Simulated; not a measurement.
# BaHo2NiO5, PBE: a self-consistent calculation at fixed positions

Program: an electronic-structure code (development build), plane waves with its own PAW datasets. The cell is strained, with displaced atoms. It was generated, and needn't be a real material.

## Input

Lengths are in Å, energies in eV and positions fractional. Keys for the starting density, mixing and convergence are left out.

```yaml
crystal:
  lattice:
    - [0.007228, 5.871141, 0.008218]
    - [3.87192, 0.004725, 0.032705]
    - [1.890292, 2.929837, -5.88068]
  atoms:
    - { symbol: Ba, position: [0.009384, 0.014028, 0.999902] }
    - { symbol: Ho, position: [0.716502, 0.197523, 0.577097] }
    - { symbol: Ho, position: [0.309463, 0.755174, 0.407722] }
    - { symbol: Ni, position: [0.50163, 0.522615, 0.005495] }
    - { symbol: O, position: [0.125364, 0.350543, 0.271974] }
    - { symbol: O, position: [0.594599, 0.3468, 0.299584] }
    - { symbol: O, position: [0.878366, 0.657164, 0.691205] }
    - { symbol: O, position: [0.414391, 0.657188, 0.71501] }
    - { symbol: O, position: [0.464975, 0.015357, 0.003171] }
kpoints:
  mp_grid: { grid: [4, 5, 3], shift: [0.5, 0.0, 0.5] }
magnetization:
  spin_polarized: false
scf:
  occupations: { method: fermi_dirac }
  lower_state_search: "off"
hamiltonian:
  pseudopotentials: { kind: paw }
  xc: pbe
basis:
  ecutwfc: 420
```

## Result

- Free energy: -37269.2461 eV per cell, -4141.0273 eV per atom (its zero depends on the PAW datasets)
- Energy extrapolated to zero smearing: -37268.5154 eV per cell
- Valence electrons: 100
- k-points at the start of the run: 30
- Spin: not polarised

Electrons near each atom are the smooth valence density's integral over a sphere (radii in Å: Ba 1.40, Ho 1.40, Ni 1.38, O 0.95). The spheres may overlap, only waves up to 11 Å⁻¹ are summed, and the values aren't ionic charges.

| Atom | Electrons |
|---|---|
| Ba 1 | 7.34 |
| Ho 2 | 18.97 |
| Ho 3 | 18.93 |
| Ni 4 | 17.74 |
| O 5 | 5.59 |
| O 6 | 5.62 |
| O 7 | 5.58 |
| O 8 | 5.58 |
| O 9 | 5.66 |

Long-wave Fourier components of the smooth valence density, as its integral over the cell times exp(-iG·r), in electrons:

| h k l | d, Å | Re | Im |
|---|---|---|---|
| 0 0 1 | 5.901 | -7.81 | -2.35 |
| 1 0 0 | 5.262 | -26.5 | -0.46 |
| 1 0 1 | 5.251 | -24.6 | -2.12 |
| 0 1 0 | 3.697 | -10.8 | 2.23 |
| 0 1 1 | 3.660 | -7.59 | 3.40 |
| 1 0 -1 | 3.272 | 8.18 | -5.08 |
| 1 0 2 | 3.264 | 7.04 | -0.77 |
| 1 1 1 | 3.236 | -13.5 | -7.00 |
| 1 -1 0 | 3.228 | -12.6 | 6.92 |
| 0 0 2 | 2.950 | 18.8 | -0.96 |
| 2 0 1 | 2.936 | 29.6 | -2.31 |
| 1 1 0 | 2.856 | 34.6 | -1.47 |
| 1 -1 1 | 2.847 | 35.0 | -2.69 |
| 1 1 2 | 2.819 | 32.3 | 2.53 |

This state isn't known to be the ground state.
